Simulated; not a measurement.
# YB12, RPBE: a self-consistent calculation at fixed positions

Program: an electronic-structure code (development build), plane waves with its own PAW datasets. The cell is a slab in vacuum. It was generated, and needn't be a real material.

## Input

Lengths are in Å, energies in eV and positions fractional. Keys for the starting density, mixing and convergence are left out.

```yaml
crystal:
  lattice:
    - [4.90643, 0.0, 0.0]
    - [2.300301, 4.591141, 0.0]
    - [0.0, 0.0, 13.984361]
  atoms:
    - { symbol: "Y", position: [0.147498, 0.106816, 0.10236] }
    - { symbol: B, position: [0.121167, 0.806333, 0.266578] }
    - { symbol: B, position: [0.043014, 0.64781, 0.145139] }
    - { symbol: B, position: [0.688463, 0.98235, 0.154542] }
    - { symbol: B, position: [0.785874, 0.148228, 0.260011] }
    - { symbol: B, position: [0.477698, 0.787648, 0.260294] }
    - { symbol: B, position: [0.794376, 0.456742, 0.25969] }
    - { symbol: B, position: [0.568862, 0.223629, 0.058155] }
    - { symbol: B, position: [0.164827, 0.609214, 0.055606] }
    - { symbol: B, position: [0.451471, 0.15189, 0.265717] }
    - { symbol: B, position: [0.534787, 0.6096, 0.057369] }
    - { symbol: B, position: [0.604907, 0.688739, 0.166573] }
    - { symbol: B, position: [0.12644, 0.446209, 0.266804] }
kpoints:
  mp_grid: { grid: [4, 4, 1], shift: [0.5, 0.0, 0.0] }
magnetization:
  spin_polarized: false
scf:
  occupations: { method: fermi_dirac, width: 0.0451 }
  lower_state_search: "off"
hamiltonian:
  pseudopotentials: { kind: paw }
  xc: rpbe
basis:
  ecutwfc: 420
```

## Result

- Free energy: -5729.4238 eV per cell, -440.7249 eV per atom (its zero depends on the PAW datasets)
- Energy extrapolated to zero smearing: -5729.4157 eV per cell
- Valence electrons: 47
- k-points at the start of the run: 8
- Spin: not polarised

Electrons near each atom are the smooth valence density's integral over a sphere (radii in Å: Y 1.40, B 1.15). The spheres may overlap, only waves up to 11 Å⁻¹ are summed, and the values aren't ionic charges.

| Atom | Electrons |
|---|---|
| Y 1 | 9.14 |
| B 2 | 2.97 |
| B 3 | 3.51 |
| B 4 | 3.32 |
| B 5 | 3.39 |
| B 6 | 3.58 |
| B 7 | 3.53 |
| B 8 | 2.73 |
| B 9 | 3.27 |
| B 10 | 3.25 |
| B 11 | 2.91 |
| B 12 | 3.80 |
| B 13 | 3.29 |

Long-wave Fourier components of the smooth valence density, as its integral over the cell times exp(-iG·r), in electrons:

| h k l | d, Å | Re | Im |
|---|---|---|---|
| 0 0 1 | 13.984 | 19.9 | -33.8 |
| 0 0 2 | 6.992 | -9.83 | -18.6 |
| 0 0 3 | 4.662 | -2.85 | -1.76 |
| 0 1 0 | 4.591 | 2.65 | -0.79 |
| 1 0 0 | 4.387 | 1.10 | -3.58 |
| 0 1 1 | 4.362 | 1.84 | -3.04 |
| 0 1 -1 | 4.362 | 2.03 | 1.35 |
| 1 1 0 | 4.267 | -0.31 | -3.44 |
| 1 0 1 | 4.186 | -0.44 | -4.70 |
| 1 0 -1 | 4.186 | 1.99 | -2.54 |
| 1 1 1 | 4.081 | -1.92 | -1.21 |
| 1 1 -1 | 4.081 | 3.11 | -3.54 |
| 0 1 2 | 3.838 | -0.66 | -4.81 |
| 0 1 -2 | 3.838 | 0.17 | 2.16 |

This state isn't known to be the ground state.
